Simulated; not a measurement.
# Sm2In3Mg3, r2SCAN: a self-consistent calculation at fixed positions

Program: an electronic-structure code (development build), plane waves with its own PAW datasets. The cell is a crystal's, with a point defect. It was generated, and needn't be a real material.

## Input

Lengths are in Å, energies in eV and positions fractional. Keys for the starting density, mixing and convergence are left out.

```yaml
crystal:
  lattice:
    - [3.841816, 6.372196, -0.033817]
    - [-3.817555, 6.358189, -0.076412]
    - [0.026314, -0.039314, 4.580297]
  atoms:
    - { symbol: Sm, position: [0.42973, 0.995542, 0.982432] }
    - { symbol: Sm, position: [0.021076, 0.558585, 0.033284] }
    - { symbol: In, position: [0.985454, 0.004235, 0.030938] }
    - { symbol: Mg, position: [0.2555, 0.756818, 0.500512] }
    - { symbol: Mg, position: [0.762405, 0.976551, 0.495692] }
    - { symbol: Mg, position: [0.000723, 0.231115, 0.505509] }
    - { symbol: In, position: [0.326276, 0.350245, 0.474108] }
    - { symbol: In, position: [0.675563, 0.653768, 0.506807] }
kpoints:
  mp_grid: { grid: [3, 3, 4], shift: [0.0, 0.5, 0.5] }
magnetization:
  spin_polarized: false
scf:
  occupations: { method: fermi_dirac }
  lower_state_search: standard
hamiltonian:
  pseudopotentials: { kind: paw }
  xc: r2scan
basis:
  ecutwfc: 500
```

## Result

- Free energy: -39121.9634 eV per cell, -4890.2454 eV per atom (its zero depends on the PAW datasets)
- Energy extrapolated to zero smearing: -39121.7519 eV per cell
- Valence electrons: 101
- k-points at the start of the run: 18
- Spin: not polarised

Electrons near each atom are the smooth valence density's integral over a sphere (radii in Å: Sm 1.40, In 1.40, Mg 1.40). The spheres may overlap, only waves up to 11 Å⁻¹ are summed, and the values aren't ionic charges.

| Atom | Electrons |
|---|---|
| Sm 1 | 13.67 |
| Sm 2 | 13.71 |
| In 3 | 11.62 |
| Mg 4 | 8.94 |
| Mg 5 | 8.98 |
| Mg 6 | 8.97 |
| In 7 | 11.59 |
| In 8 | 11.58 |

Long-wave Fourier components of the smooth valence density, as its integral over the cell times exp(-iG·r), in electrons:

| h k l | d, Å | Re | Im |
|---|---|---|---|
| 1 0 0 | 6.574 | 11.6 | -6.59 |
| 0 1 0 | 6.551 | 9.50 | 6.54 |
| 1 1 0 | 6.364 | -13.7 | 0.65 |
| 0 0 1 | 4.580 | -11.7 | -4.25 |
| 1 -1 0 | 3.829 | 2.14 | 9.77 |
| 0 1 -1 | 3.787 | 11.7 | 0.34 |
| 1 0 1 | 3.759 | 8.49 | -9.18 |
| 1 0 -1 | 3.756 | 10.6 | -0.78 |
| 1 1 -1 | 3.748 | -12.8 | 1.62 |
| 0 1 1 | 3.721 | 10.4 | 4.09 |
| 2 1 0 | 3.718 | 16.9 | -0.02 |
| 1 2 0 | 3.705 | 15.8 | 0.35 |
| 1 1 1 | 3.687 | -5.14 | 0.98 |
| 2 0 0 | 3.287 | 6.31 | 7.89 |

This state isn't known to be the ground state.
